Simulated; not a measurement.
# Lu7Te2Pd2, a composed functional: a self-consistent calculation at fixed positions

Program: an electronic-structure code (development build), plane waves with its own PAW datasets. The cell is strained, with displaced atoms. It was generated, and needn't be a real material.

## Input

Lengths are in Å, energies in eV and positions fractional. Keys for the starting density, mixing and convergence are left out.

```yaml
crystal:
  lattice:
    - [-2.098567, 7.575093, 4.68781]
    - [3.948757, -0.053159, -0.016642]
    - [1.890672, 7.658273, -4.907002]
  atoms:
    - { symbol: Lu, position: [0.004272, 0.995232, 0.995002] }
    - { symbol: Te, position: [0.262991, 0.764599, 0.733843] }
    - { symbol: Lu, position: [0.900077, 0.257564, 0.383038] }
    - { symbol: Lu, position: [0.629301, 0.255352, 0.09] }
    - { symbol: Pd, position: [0.699159, 0.934048, 0.82959] }
    - { symbol: Pd, position: [0.168877, 0.925568, 0.308849] }
    - { symbol: Lu, position: [0.315427, 0.633765, 0.053045] }
    - { symbol: Lu, position: [0.949993, 0.634701, 0.689327] }
    - { symbol: Lu, position: [0.288381, 0.416587, 0.452111] }
    - { symbol: Lu, position: [0.552063, 0.421024, 0.709382] }
    - { symbol: Te, position: [0.662531, 0.666864, 0.34213] }
kpoints:
  mp_grid: { grid: [3, 5, 3], shift: [0.5, 0.5, 0.0] }
magnetization:
  spin_polarized: false
scf:
  occupations: { method: fermi_dirac }
  lower_state_search: "off"
hamiltonian:
  pseudopotentials: { kind: paw }
  xc: { exchange: b88, correlation: vwn5 }
basis:
  ecutwfc: 420
```

## Result

- Free energy: -132172.3472 eV per cell, -12015.6679 eV per atom (its zero depends on the PAW datasets)
- Energy extrapolated to zero smearing: -132172.2019 eV per cell
- Valence electrons: 243
- k-points at the start of the run: 23
- Spin: not polarised

Electrons near each atom are the smooth valence density's integral over a sphere (radii in Å: Lu 1.40, Te 1.40, Pd 1.40). The spheres may overlap, only waves up to 11 Å⁻¹ are summed, and the values aren't ionic charges.

| Atom | Electrons |
|---|---|
| Lu 1 | 22.77 |
| Te 2 | 14.37 |
| Lu 3 | 22.84 |
| Lu 4 | 22.81 |
| Pd 5 | 17.43 |
| Pd 6 | 17.41 |
| Lu 7 | 22.86 |
| Lu 8 | 22.91 |
| Lu 9 | 22.89 |
| Lu 10 | 22.88 |
| Te 11 | 14.38 |

Long-wave Fourier components of the smooth valence density, as its integral over the cell times exp(-iG·r), in electrons:

| h k l | d, Å | Re | Im |
|---|---|---|---|
| 0 0 1 | 8.213 | 3.47 | 3.68 |
| 1 0 0 | 8.002 | 5.54 | -0.13 |
| 1 0 1 | 7.612 | -23.9 | 1.49 |
| 1 0 -1 | 4.787 | 1.15 | 13.4 |
| 1 0 2 | 4.538 | 2.84 | -0.74 |
| 2 0 1 | 4.431 | 5.75 | 4.66 |
| 0 0 2 | 4.106 | -3.71 | 8.44 |
| 2 0 0 | 4.001 | -9.84 | -7.54 |
| 1 -1 0 | 3.847 | 6.25 | -0.02 |
| 2 0 2 | 3.806 | -11.2 | 0.15 |
| 0 1 1 | 3.796 | 8.73 | 0.03 |
| 1 -1 -1 | 3.661 | -26.8 | 0.47 |
| 0 1 0 | 3.638 | -21.2 | 4.26 |
| 1 -1 1 | 3.329 | 9.65 | 1.34 |

This state isn't known to be the ground state.
